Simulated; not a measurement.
# Sn2Mn6C2, a composed functional +U: a self-consistent calculation at fixed positions

Program: an electronic-structure code (development build), plane waves with its own PAW datasets. The cell is a known structure type with other elements put in, at an estimated volume. It was generated, and needn't be a real material.

## Input

Lengths are in Å, energies in eV and positions fractional. Keys for the starting density, mixing and convergence are left out.

```yaml
crystal:
  lattice:
    - [0.0, 5.614238, 0.0]
    - [5.614238, 0.0, 0.0]
    - [2.807119, 2.807119, -4.209635]
  atoms:
    - { symbol: Sn, position: [0.75, 0.25, 0.5] }
    - { symbol: Sn, position: [0.25, 0.75, 0.5] }
    - { symbol: Mn, position: [0.7, 0.2, 0.0] }
    - { symbol: Mn, position: [0.2, 0.3, 0.0] }
    - { symbol: Mn, position: [0.3, 0.8, 0.0] }
    - { symbol: Mn, position: [0.8, 0.7, 0.0] }
    - { symbol: C, position: [0.0, 0.0, 0.0] }
    - { symbol: C, position: [0.5, 0.5, 0.0] }
    - { symbol: Mn, position: [0.25, 0.25, 0.5] }
    - { symbol: Mn, position: [0.75, 0.75, 0.5] }
kpoints:
  mp_grid: { grid: [4, 4, 4], shift: [0.0, 0.0, 0.0] }
magnetization:
  spin_polarized: false
scf:
  occupations: { method: fermi_dirac }
  lower_state_search: "off"
hamiltonian:
  pseudopotentials: { kind: paw }
  xc: { exchange: { b88: 0.52, slater: 0.48 }, correlation: pbe }
  hubbard:
    projectors: all-electron-ortho-atomic
    sites: [{ species: Mn, l: d, u_eff: 5.47 }]
basis:
  ecutwfc: 420
```

## Result

- Free energy: -35500.3495 eV per cell, -3550.0349 eV per atom (its zero depends on the PAW datasets)
- Energy extrapolated to zero smearing: -35500.2493 eV per cell
- Valence electrons: 126
- k-points at the start of the run: 13
- Spin: not polarised

Electrons near each atom are the smooth valence density's integral over a sphere (radii in Å: Sn 1.40, Mn 1.40, C 1.06). The spheres may overlap, only waves up to 11 Å⁻¹ are summed, and the values aren't ionic charges.

| Atom | Electrons |
|---|---|
| Sn 1 | 12.48 |
| Sn 2 | 12.48 |
| Mn 3 | 14.79 |
| Mn 4 | 14.79 |
| Mn 5 | 14.79 |
| Mn 6 | 14.79 |
| C 7 | 3.89 |
| C 8 | 3.89 |
| Mn 9 | 14.69 |
| Mn 10 | 14.69 |

Eigenvalues of the Hubbard occupation matrices (for one spin):

- Mn 3 3d: 0.15 0.28 0.78 0.86 0.87
- Mn 4 3d: 0.15 0.28 0.78 0.86 0.87
- Mn 5 3d: 0.15 0.28 0.78 0.86 0.87
- Mn 6 3d: 0.15 0.28 0.78 0.86 0.87
- Mn 9 3d: 0.11 0.47 0.73 0.73 0.96
- Mn 10 3d: 0.11 0.47 0.73 0.73 0.96

Long-wave Fourier components of the smooth valence density, as the integral over the cell of the density times exp(-iG·r), in electrons:

| h k l | d, Å | Re | Im |
|---|---|---|---|
| 0 0 1 | 4.210 | 9.98 | 0.00 |
| 1 1 1 | 3.970 | 5.28 | 0.00 |
| 1 -1 0 | 3.970 | 5.28 | 0.00 |
| 1 1 0 | 2.888 | -4.14 | 0.00 |
| 1 1 2 | 2.888 | -4.14 | 0.00 |
| 1 -1 1 | 2.888 | -4.14 | 0.00 |
| 1 -1 -1 | 2.888 | -4.14 | 0.00 |
| 0 2 1 | 2.807 | 7.31 | 0.00 |
| 2 0 1 | 2.807 | 7.31 | 0.00 |
| 1 2 1 | 2.406 | 19.9 | 0.00 |
| 1 2 2 | 2.406 | 19.9 | 0.00 |
| 1 -2 0 | 2.406 | -19.9 | 0.00 |
| 1 -2 -1 | 2.406 | -19.9 | 0.00 |
| 2 1 1 | 2.406 | -19.9 | 0.00 |

A later search on this cell and these settings reached a state 130 meV per atom lower, so the state above isn't the ground state. Spin polarisation was switched off, and a magnetic state may lie much lower.
